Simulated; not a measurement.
# O12W2Sr4Rh2, PBE: a self-consistent calculation at fixed positions

Program: an electronic-structure code (development build), plane waves with its own PAW datasets. The cell is a slab in vacuum. It was generated, and needn't be a real material.

## Input

Lengths are in Å, energies in eV and positions fractional. Keys for the starting density, mixing and convergence are left out.

```yaml
crystal:
  lattice:
    - [5.827997, 0.0, 0.0]
    - [2.975102, -5.018375, 0.0]
    - [0.0, 0.0, 22.49333738]
  atoms:
    - { symbol: O, position: [0.091736, 0.153709, 0.3767658] }
    - { symbol: O, position: [0.785286, 0.818513, 0.58180705] }
    - { symbol: O, position: [0.013209, 0.467154, 0.47739261] }
    - { symbol: O, position: [0.678858, 0.136191, 0.68298832] }
    - { symbol: O, position: [0.49802, 0.442089, 0.46195317] }
    - { symbol: O, position: [0.185351, 0.100331, 0.66903316] }
    - { symbol: O, position: [0.596763, 0.115889, 0.3643588] }
    - { symbol: O, position: [0.273363, 0.776816, 0.56964938] }
    - { symbol: O, position: [0.13778, 0.620039, 0.36760547] }
    - { symbol: O, position: [0.817293, 0.279498, 0.57573857] }
    - { symbol: O, position: [0.473041, 0.959949, 0.46739699] }
    - { symbol: O, position: [0.154452, 0.620679, 0.67679383] }
    - { symbol: W, position: [0.292462, 0.298209, 0.41939189] }
    - { symbol: W, position: [0.984192, 0.953221, 0.62609653] }
    - { symbol: Sr, position: [0.629295, 0.624319, 0.36556674] }
    - { symbol: Sr, position: [0.310278, 0.29732, 0.57328849] }
    - { symbol: Sr, position: [0.97813, 0.959854, 0.46991727] }
    - { symbol: Sr, position: [0.648318, 0.61645, 0.67643649] }
    - { symbol: Rh, position: [0.955501, 0.960719, 0.31701168] }
    - { symbol: Rh, position: [0.643806, 0.626716, 0.52045075] }
kpoints:
  mp_grid: { grid: [4, 4, 1], shift: [0.5, 0.5, 0.0] }
magnetization:
  spin_polarized: false
scf:
  occupations: { method: fermi_dirac }
hamiltonian:
  pseudopotentials: { kind: paw }
  xc: pbe
basis:
  ecutwfc: 420
```

## Result

- Free energy: -54569.4827 eV per cell, -2728.4741 eV per atom (its zero depends on the PAW datasets)
- Energy extrapolated to zero smearing: -54569.3123 eV per cell
- Valence electrons: 174
- k-points at the start of the run: 8
- Spin: not polarised

Electrons near each atom are the smooth valence density's integral over a sphere (radii in Å: O 0.95, W 1.40, Sr 1.40, Rh 1.40). The spheres may overlap, only waves up to 11 Å⁻¹ are summed, and the values aren't ionic charges.

| Atom | Electrons |
|---|---|
| O 1 | 5.66 |
| O 2 | 5.68 |
| O 3 | 5.72 |
| O 4 | 5.54 |
| O 5 | 5.67 |
| O 6 | 5.57 |
| O 7 | 5.65 |
| O 8 | 5.70 |
| O 9 | 5.66 |
| O 10 | 5.68 |
| O 11 | 5.68 |
| O 12 | 5.54 |
| W 13 | 12.99 |
| W 14 | 12.96 |
| Sr 15 | 7.95 |
| Sr 16 | 7.99 |
| Sr 17 | 7.99 |
| Sr 18 | 7.92 |
| Rh 19 | 16.07 |
| Rh 20 | 16.21 |

Long-wave Fourier components of the smooth valence density, as its integral over the cell times exp(-iG·r), in electrons:

| h k l | d, Å | Re | Im |
|---|---|---|---|
| 0 0 1 | 22.493 | -128 | 1.68 |
| 0 0 2 | 11.247 | 33.9 | -0.36 |
| 0 0 3 | 7.498 | 29.0 | -2.35 |
| 0 0 4 | 5.623 | -25.9 | 1.81 |
| 1 1 0 | 5.066 | 12.5 | 4.36 |
| 0 1 0 | 5.018 | 9.87 | 6.12 |
| 1 0 0 | 5.013 | 11.9 | 5.49 |
| 1 1 1 | 4.943 | 4.37 | 2.20 |
| 1 1 -1 | 4.943 | -10.6 | 0.65 |
| 0 1 1 | 4.898 | -5.12 | -8.69 |
| 0 1 -1 | 4.898 | 4.36 | 1.18 |
| 1 0 1 | 4.893 | -5.86 | -7.04 |
| 1 0 -1 | 4.893 | 0.69 | 1.62 |
| 1 1 2 | 4.619 | -22.0 | -19.9 |

This state isn't known to be the ground state.
